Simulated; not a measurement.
# K2Se8Ce2Ga2, PBE: a self-consistent calculation at fixed positions

Program: an electronic-structure code (development build), plane waves with its own PAW datasets. The cell is a known structure type with other elements put in, then strained and with its atoms displaced. It was generated, and needn't be a real material.

## Input

Lengths are in Å, energies in eV and positions fractional. Keys for the starting density, mixing and convergence are left out.

```yaml
crystal:
  lattice:
    - [6.694992, 0.0087, 0.010207]
    - [0.008794, 6.763285, -0.021141]
    - [-2.671066, -0.03003, 8.553523]
  atoms:
    - { symbol: K, position: [0.719621, 0.249532, 0.937901] }
    - { symbol: K, position: [0.295736, 0.74547, 0.069791] }
    - { symbol: Se, position: [0.008058, 0.991537, 0.268127] }
    - { symbol: Se, position: [0.987835, 0.499148, 0.730958] }
    - { symbol: Se, position: [0.996539, 0.008453, 0.731886] }
    - { symbol: Se, position: [0.01416, 0.507977, 0.273606] }
    - { symbol: Ce, position: [0.762788, 0.266563, 0.443669] }
    - { symbol: Ce, position: [0.219908, 0.765617, 0.546053] }
    - { symbol: Ga, position: [0.204912, 0.242696, 0.317314] }
    - { symbol: Ga, position: [0.779574, 0.742594, 0.687501] }
    - { symbol: Se, position: [0.40872, 0.233231, 0.165514] }
    - { symbol: Se, position: [0.59735, 0.751946, 0.836639] }
    - { symbol: Se, position: [0.372496, 0.249167, 0.55322] }
    - { symbol: Se, position: [0.601165, 0.749035, 0.436523] }
kpoints:
  mp_grid: { grid: [3, 3, 2], shift: [0.5, 0.0, 0.0] }
magnetization:
  spin_polarized: false
scf:
  occupations: { method: fermi_dirac }
  lower_state_search: "off"
hamiltonian:
  pseudopotentials: { kind: paw }
  xc: pbe
total_charge: 1
basis:
  ecutwfc: 420
```

## Result

- Free energy: -67564.8923 eV per cell, -4826.0637 eV per atom (its zero depends on the PAW datasets)
- Energy extrapolated to zero smearing: -67564.7705 eV per cell
- Valence electrons: 195
- k-points at the start of the run: 10
- Spin: not polarised

Electrons near each atom are the smooth valence density's integral over a sphere (radii in Å: K 1.40, Se 1.40, Ce 1.40, Ga 1.40). The spheres may overlap, only waves up to 11 Å⁻¹ are summed, and the values aren't ionic charges.

| Atom | Electrons |
|---|---|
| K 1 | 7.79 |
| K 2 | 7.80 |
| Se 3 | 15.22 |
| Se 4 | 15.19 |
| Se 5 | 15.04 |
| Se 6 | 15.16 |
| Ce 7 | 9.16 |
| Ce 8 | 9.18 |
| Ga 9 | 13.36 |
| Ga 10 | 13.24 |
| Se 11 | 15.14 |
| Se 12 | 15.26 |
| Se 13 | 15.23 |
| Se 14 | 15.09 |

Long-wave Fourier components of the smooth valence density, as its integral over the cell times exp(-iG·r), in electrons:

| h k l | d, Å | Re | Im |
|---|---|---|---|
| 0 0 1 | 8.557 | -34.7 | -1.81 |
| 0 1 0 | 6.763 | 1.45 | 0.76 |
| 1 0 0 | 6.394 | 16.3 | -1.39 |
| 1 0 -1 | 6.055 | 24.5 | 1.64 |
| 0 1 -1 | 5.322 | 33.2 | 1.88 |
| 0 1 1 | 5.290 | -30.6 | -1.03 |
| 1 1 0 | 4.648 | -26.7 | -4.78 |
| 1 -1 0 | 4.645 | 24.5 | -1.82 |
| 1 1 -1 | 4.522 | 6.66 | 2.83 |
| 1 0 1 | 4.519 | -35.5 | 3.80 |
| 1 -1 -1 | 4.500 | -8.11 | -0.61 |
| 0 0 2 | 4.279 | -38.2 | 2.92 |
| 1 0 -2 | 4.174 | -32.3 | -1.93 |
| 1 -1 1 | 3.763 | -21.6 | 3.17 |

This state isn't known to be the ground state.
